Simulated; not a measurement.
# MgSe, a composed functional: a self-consistent calculation at fixed positions

Program: an electronic-structure code (development build), plane waves with its own PAW datasets. The cell matches entry 9008673 of the Crystallography Open Database, at 1.007 times its volume per atom.

## Input

Lengths are in Å, energies in eV and positions fractional. Keys for the starting density, mixing and convergence are left out.

```yaml
crystal:
  lattice:
    - [0.0, 2.732172, 2.732172]
    - [2.732172, 0.0, 2.732172]
    - [2.732172, 2.732172, 0.0]
  atoms:
    - { symbol: Mg, position: [0.0, 0.0, 0.0] }
    - { symbol: Se, position: [0.5, 0.5, 0.5] }
kpoints:
  mp_grid: { grid: [3, 3, 3], shift: [0, 0, 0] }
magnetization:
  spin_polarized: false
scf:
  occupations: { method: fermi_dirac }
hamiltonian:
  pseudopotentials: { kind: paw }
  xc:
    exchange: pbe
    correlation: pbe
    exx: [{ coeff: 0.16, omega: 0.946 }, { coeff: 0.129 }]
basis:
  ecutwfc: 420
```

## Result

The hybrid ran on the mesh above. Its free energy and density were then corrected to a 6×6×6 mesh, by adding the change that a PBE run showed between the two meshes.

- Free energy: -7396.6038 eV per cell, -3698.3019 eV per atom (its zero depends on the PAW datasets)
- Valence electrons: 26
- k-points at the start of the run: 4
- Spin: not polarised

Electrons near each atom are the smooth valence density's integral over a sphere (radii in Å: Mg 1.40, Se 1.40). The spheres may overlap, only waves up to 11 Å⁻¹ are summed, and the values aren't ionic charges.

| Atom | Electrons |
|---|---|
| Mg 1 | 8.87 |
| Se 2 | 15.22 |

Long-wave Fourier components of the smooth valence density, as its integral over the cell times exp(-iG·r), in electrons:

| h k l | d, Å | Re | Im |
|---|---|---|---|
| 0 0 1 | 3.155 | -4.12 | 0.00 |
| 0 1 0 | 3.155 | -4.12 | 0.00 |
| 1 0 0 | 3.155 | -4.12 | 0.00 |
| 1 1 1 | 3.155 | -4.12 | 0.00 |
| 0 1 1 | 2.732 | 17.0 | 0.00 |
| 1 0 1 | 2.732 | 17.0 | 0.00 |
| 1 1 0 | 2.732 | 17.0 | 0.00 |
| 0 1 -1 | 1.932 | 13.1 | 0.00 |
| 1 0 -1 | 1.932 | 13.1 | 0.00 |
| 1 1 2 | 1.932 | 13.1 | 0.00 |
| 1 2 1 | 1.932 | 13.1 | 0.00 |
| 1 -1 0 | 1.932 | 13.1 | 0.00 |
| 2 1 1 | 1.932 | 13.1 | 0.00 |
| 1 1 -1 | 1.648 | -1.22 | 0.00 |

This state isn't known to be the ground state.
